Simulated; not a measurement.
# H8V2Mg4, PBE: a self-consistent calculation at fixed positions

Program: an electronic-structure code (development build), plane waves with its own PAW datasets. The cell is a known structure type with other elements put in, at an estimated volume. It was generated, and needn't be a real material.

## Input

Lengths are in Å, energies in eV and positions fractional. Keys for the starting density, mixing and convergence are left out.

```yaml
crystal:
  lattice:
    - [3.52079527, 4.22737765, 0.0]
    - [3.52079527, -4.22737765, 0.0]
    - [0.0, 0.0, -4.84860576]
  atoms:
    - { symbol: H, position: [0.277, 0.723, 0.515] }
    - { symbol: H, position: [0.723, 0.277, 0.015] }
    - { symbol: H, position: [0.723, 0.277, 0.485] }
    - { symbol: H, position: [0.277, 0.723, 0.985] }
    - { symbol: V, position: [0.135, 0.865, 0.75], spin: 2.0 }
    - { symbol: V, position: [0.865, 0.135, 0.25], spin: 2.0 }
    - { symbol: H, position: [0.8779, 0.6541, 0.75] }
    - { symbol: H, position: [0.1221, 0.3459, 0.25] }
    - { symbol: H, position: [0.6541, 0.8779, 0.25] }
    - { symbol: H, position: [0.3459, 0.1221, 0.75] }
    - { symbol: Mg, position: [0.649, 0.931, 0.75] }
    - { symbol: Mg, position: [0.351, 0.069, 0.25] }
    - { symbol: Mg, position: [0.931, 0.649, 0.25] }
    - { symbol: Mg, position: [0.069, 0.351, 0.75] }
kpoints:
  mp_grid: { grid: [4, 4, 4], shift: [0.0, 0.0, 0.5] }
magnetization:
  spin_polarized: true
scf:
  occupations: { method: gaussian, width: 0.0222 }
hamiltonian:
  pseudopotentials: { kind: paw }
  xc: pbe
total_charge: -2
basis:
  ecutwfc: 420
```

## Result

- Free energy: -13632.8014 eV per cell, -973.7715 eV per atom (its zero depends on the PAW datasets)
- Energy extrapolated to zero smearing: -13632.8012 eV per cell
- Valence electrons: 76
- k-points at the start of the run: 14
- Spin: collinear
- Total spin moment of the cell: about 3.0 μB

Electrons near each atom are the smooth valence density's integral over a sphere (radii in Å: H 0.66, V 1.40, Mg 1.40). The spheres may overlap, only waves up to 11 Å⁻¹ are summed, and the values aren't ionic charges. The spin moments are the program's own, from other spheres that don't overlap.

| Atom | Electrons | Spin moment, μB |
|---|---|---|
| H 1 | 0.71 | 0.00 |
| H 2 | 0.71 | 0.00 |
| H 3 | 0.71 | 0.00 |
| H 4 | 0.71 | 0.00 |
| V 5 | 12.94 | 0.77 |
| V 6 | 12.94 | 0.77 |
| H 7 | 0.72 | 0.01 |
| H 8 | 0.72 | 0.01 |
| H 9 | 0.72 | 0.01 |
| H 10 | 0.72 | 0.01 |
| Mg 11 | 9.21 | 0.00 |
| Mg 12 | 9.21 | 0.00 |
| Mg 13 | 9.21 | 0.00 |
| Mg 14 | 9.21 | 0.00 |

Long-wave Fourier components of the smooth valence density, as its integral over the cell times exp(-iG·r), in electrons:

| h k l | d, Å | Re | Im |
|---|---|---|---|
| 0 1 0 | 5.411 | 20.3 | 0.00 |
| 1 0 0 | 5.411 | 20.3 | 0.00 |
| 1 -1 0 | 4.227 | -11.8 | 0.00 |
| 0 1 1 | 3.611 | -8.88 | 0.00 |
| 0 1 -1 | 3.611 | 8.88 | 0.00 |
| 1 0 1 | 3.611 | 8.88 | 0.00 |
| 1 0 -1 | 3.611 | -8.88 | 0.00 |
| 1 1 0 | 3.521 | -7.83 | 0.00 |
| 1 -1 1 | 3.186 | -8.28 | 0.00 |
| 1 -1 -1 | 3.186 | 8.28 | 0.00 |
| 0 2 0 | 2.705 | -0.10 | 0.00 |
| 2 0 0 | 2.705 | -0.10 | 0.00 |
| 1 -2 0 | 2.616 | -17.1 | 0.00 |
| 2 -1 0 | 2.616 | -17.1 | 0.00 |

This state isn't known to be the ground state.
